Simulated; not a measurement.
# Bi4Br4S4, PBEsol: a self-consistent calculation at fixed positions

Program: an electronic-structure code (development build), plane waves with its own PAW datasets. The cell is a known structure type with other elements put in, at an estimated volume, with no exact symmetry. It was generated, and needn't be a real material.

## Input

Lengths are in Å, energies in eV and positions fractional. Keys for the starting density, mixing and convergence are left out.

```yaml
crystal:
  lattice:
    - [8.52369047, -0.01357714, -0.08151352]
    - [-0.00658842, 4.04644328, 0.02198571]
    - [-0.09910999, 0.05508284, 10.44434982]
  atoms:
    - { symbol: Bi, position: [0.864231, 0.27845, 0.371107] }
    - { symbol: Bi, position: [0.62214, 0.74965, 0.8687] }
    - { symbol: Bi, position: [0.371355, 0.218558, 0.127723] }
    - { symbol: Bi, position: [0.124389, 0.739136, 0.63228] }
    - { symbol: Br, position: [0.00107, 0.766275, 0.178378] }
    - { symbol: Br, position: [0.484512, 0.267733, 0.663422] }
    - { symbol: Br, position: [0.497167, 0.724471, 0.331791] }
    - { symbol: Br, position: [0.981717, 0.193319, 0.833662] }
    - { symbol: S, position: [0.168614, 0.256102, 0.454315] }
    - { symbol: S, position: [0.351957, 0.773513, 0.940745] }
    - { symbol: S, position: [0.669934, 0.249635, 0.043008] }
    - { symbol: S, position: [0.821416, 0.768731, 0.555192] }
kpoints:
  mp_grid: { grid: [2, 5, 2], shift: [0.5, 0.5, 0.5] }
magnetization:
  spin_polarized: false
scf:
  occupations: { method: fermi_dirac }
  lower_state_search: "off"
hamiltonian:
  pseudopotentials: { kind: paw }
  xc: pbesol
basis:
  ecutwfc: 420
```

## Result

- Free energy: -63459.3200 eV per cell, -5288.2767 eV per atom (its zero depends on the PAW datasets)
- Energy extrapolated to zero smearing: -63459.3199 eV per cell
- Valence electrons: 112
- k-points at the start of the run: 10
- Spin: not polarised

Electrons near each atom are the smooth valence density's integral over a sphere (radii in Å: Bi 1.40, Br 1.40, S 1.32). The spheres may overlap, only waves up to 11 Å⁻¹ are summed, and the values aren't ionic charges.

| Atom | Electrons |
|---|---|
| Bi 1 | 12.57 |
| Bi 2 | 12.69 |
| Bi 3 | 12.57 |
| Bi 4 | 12.58 |
| Br 5 | 5.98 |
| Br 6 | 5.98 |
| Br 7 | 5.97 |
| Br 8 | 5.98 |
| S 9 | 5.15 |
| S 10 | 5.29 |
| S 11 | 5.18 |
| S 12 | 5.14 |

Long-wave Fourier components of the smooth valence density, as its integral over the cell times exp(-iG·r), in electrons:

| h k l | d, Å | Re | Im |
|---|---|---|---|
| 0 0 1 | 10.443 | -0.36 | 0.99 |
| 1 0 0 | 8.523 | -1.40 | 0.81 |
| 1 0 -1 | 6.665 | -22.5 | 0.51 |
| 1 0 1 | 6.542 | -22.2 | -0.18 |
| 0 0 2 | 5.221 | 0.69 | 0.63 |
| 1 0 -2 | 4.490 | 21.7 | 1.48 |
| 1 0 2 | 4.415 | -24.0 | -0.51 |
| 2 0 0 | 4.261 | 8.83 | 2.07 |
| 0 1 0 | 4.046 | 1.13 | 0.50 |
| 2 0 -1 | 3.972 | -21.7 | -0.53 |
| 2 0 1 | 3.919 | 24.8 | 1.74 |
| 0 1 1 | 3.787 | -13.8 | 0.74 |
| 0 1 -1 | 3.759 | 22.8 | -0.83 |
| 1 -1 0 | 3.660 | -0.39 | -1.70 |

This state isn't known to be the ground state.
